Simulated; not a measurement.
# AlCu3S4, a composed functional: a self-consistent calculation at fixed positions

Program: an electronic-structure code (development build), plane waves with its own PAW datasets. The cell is a known structure type with other elements put in, then strained and with its atoms displaced. It was generated, and needn't be a real material.

## Input

Lengths are in Å, energies in eV and positions fractional. Keys for the starting density, mixing and convergence are left out.

```yaml
crystal:
  lattice:
    - [5.248399, -1.0e-06, 4.0e-06]
    - [-1.0e-06, 5.248384, 5.0e-06]
    - [4.0e-06, 5.0e-06, 5.248404]
  atoms:
    - { symbol: Al, position: [0.958006, 0.987442, 0.999015] }
    - { symbol: Cu, position: [0.489248, 0.975613, 0.01285] }
    - { symbol: Cu, position: [0.006134, 0.482682, 0.99865] }
    - { symbol: Cu, position: [0.018725, 0.035914, 0.466773] }
    - { symbol: S, position: [0.246142, 0.243869, 0.267256] }
    - { symbol: S, position: [0.193894, 0.728068, 0.738219] }
    - { symbol: S, position: [0.796118, 0.767137, 0.257025] }
    - { symbol: S, position: [0.730398, 0.204174, 0.763327] }
kpoints:
  mp_grid: { grid: [4, 4, 4], shift: [0.0, 0.0, 0.0] }
magnetization:
  spin_polarized: false
scf:
  occupations: { method: fermi_dirac }
  lower_state_search: "off"
hamiltonian:
  pseudopotentials: { kind: paw }
  xc: { exchange: pbe, correlation: pbe }
total_charge: 2
basis:
  ecutwfc: 420
```

## Result

- Free energy: -24036.1832 eV per cell, -3004.5229 eV per atom (its zero depends on the PAW datasets)
- Energy extrapolated to zero smearing: -24036.0855 eV per cell
- Valence electrons: 82
- k-points at the start of the run: 36
- Spin: not polarised

Electrons near each atom are the smooth valence density's integral over a sphere (radii in Å: Al 1.40, Cu 1.40, S 1.32). The spheres may overlap, only waves up to 11 Å⁻¹ are summed, and the values aren't ionic charges.

| Atom | Electrons |
|---|---|
| Al 1 | 3.25 |
| Cu 2 | 18.64 |
| Cu 3 | 18.80 |
| Cu 4 | 19.22 |
| S 5 | 5.52 |
| S 6 | 5.28 |
| S 7 | 5.51 |
| S 8 | 5.38 |

Long-wave Fourier components of the smooth valence density, as its integral over the cell times exp(-iG·r), in electrons:

| h k l | d, Å | Re | Im |
|---|---|---|---|
| 0 0 1 | 5.248 | 18.5 | -4.76 |
| 1 0 0 | 5.248 | 21.0 | -3.27 |
| 0 1 0 | 5.248 | 19.6 | -2.80 |
| 1 0 1 | 3.711 | -15.1 | -0.99 |
| 0 1 1 | 3.711 | -14.6 | -0.69 |
| 1 0 -1 | 3.711 | -13.6 | 3.35 |
| 1 -1 0 | 3.711 | -14.4 | 4.70 |
| 1 1 0 | 3.711 | -15.6 | -5.33 |
| 0 1 -1 | 3.711 | -13.4 | 8.47 |
| 1 1 1 | 3.030 | -43.7 | 8.74 |
| 1 -1 -1 | 3.030 | -42.8 | 14.3 |
| 1 -1 1 | 3.030 | -42.8 | -10.2 |
| 1 1 -1 | 3.030 | -38.4 | -6.87 |
| 0 0 2 | 2.624 | 31.8 | 4.23 |

This state isn't known to be the ground state.
